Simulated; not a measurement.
# Ga2Pb2N2, r2SCANh: a self-consistent calculation at fixed positions

Program: an electronic-structure code (development build), plane waves with its own PAW datasets. The cell is a known structure type with other elements put in, at an estimated volume. It was generated, and needn't be a real material.

## Input

Lengths are in Å, energies in eV and positions fractional. Keys for the starting density, mixing and convergence are left out.

```yaml
crystal:
  lattice:
    - [3.726393, 0.0, 0.0]
    - [0.0, 3.726393, 0.0]
    - [0.0, 0.0, 7.889097]
  atoms:
    - { symbol: Ga, position: [0.0, 0.5, 0.0839] }
    - { symbol: Ga, position: [0.5, 0.0, 0.9161] }
    - { symbol: Pb, position: [0.0, 0.5, 0.6503] }
    - { symbol: Pb, position: [0.5, 0.0, 0.3497] }
    - { symbol: "N", position: [0.0, 0.5, 0.33] }
    - { symbol: "N", position: [0.5, 0.0, 0.67] }
kpoints:
  mp_grid: { grid: [3, 3, 2], shift: [0, 0, 0] }
magnetization:
  spin_polarized: false
scf:
  occupations: { method: fermi_dirac }
hamiltonian:
  pseudopotentials: { kind: paw }
  xc: r2scanh
basis:
  ecutwfc: 500
```

## Result

The hybrid ran on the mesh above. Its free energy and density were then corrected to a 5×5×3 mesh, by adding the change that an r2SCAN run showed between the two meshes.

- Free energy: -32185.7183 eV per cell, -5364.2864 eV per atom (its zero depends on the PAW datasets)
- Valence electrons: 64
- k-points at the start of the run: 6
- Spin: not polarised

Electrons near each atom are the smooth valence density's integral over a sphere (radii in Å: Ga 1.40, Pb 1.40, N 1.02). The spheres may overlap, only waves up to 11 Å⁻¹ are summed, and the values aren't ionic charges.

| Atom | Electrons |
|---|---|
| Ga 1 | 12.01 |
| Ga 2 | 12.01 |
| Pb 3 | 11.86 |
| Pb 4 | 11.86 |
| N 5 | 4.72 |
| N 6 | 4.72 |

Long-wave Fourier components of the smooth valence density, as its integral over the cell times exp(-iG·r), in electrons:

| h k l | d, Å | Re | Im |
|---|---|---|---|
| 0 0 1 | 7.889 | 1.70 | 0.00 |
| 0 0 2 | 3.945 | -0.15 | 0.00 |
| 0 1 1 | 3.369 | 0.00 | 2.70 |
| 0 1 -1 | 3.369 | 0.00 | -2.70 |
| 1 0 1 | 3.369 | 0.00 | -2.70 |
| 1 0 -1 | 3.369 | 0.00 | 2.70 |
| 0 1 2 | 2.709 | 0.00 | 22.1 |
| 0 1 -2 | 2.709 | 0.00 | -22.1 |
| 1 0 2 | 2.709 | 0.00 | -22.1 |
| 1 0 -2 | 2.709 | 0.00 | 22.1 |
| 1 1 0 | 2.635 | -35.9 | 0.00 |
| 1 -1 0 | 2.635 | -35.9 | 0.00 |
| 0 0 3 | 2.630 | 18.7 | 0.00 |
| 1 1 1 | 2.499 | -4.21 | 0.00 |

This state isn't known to be the ground state.
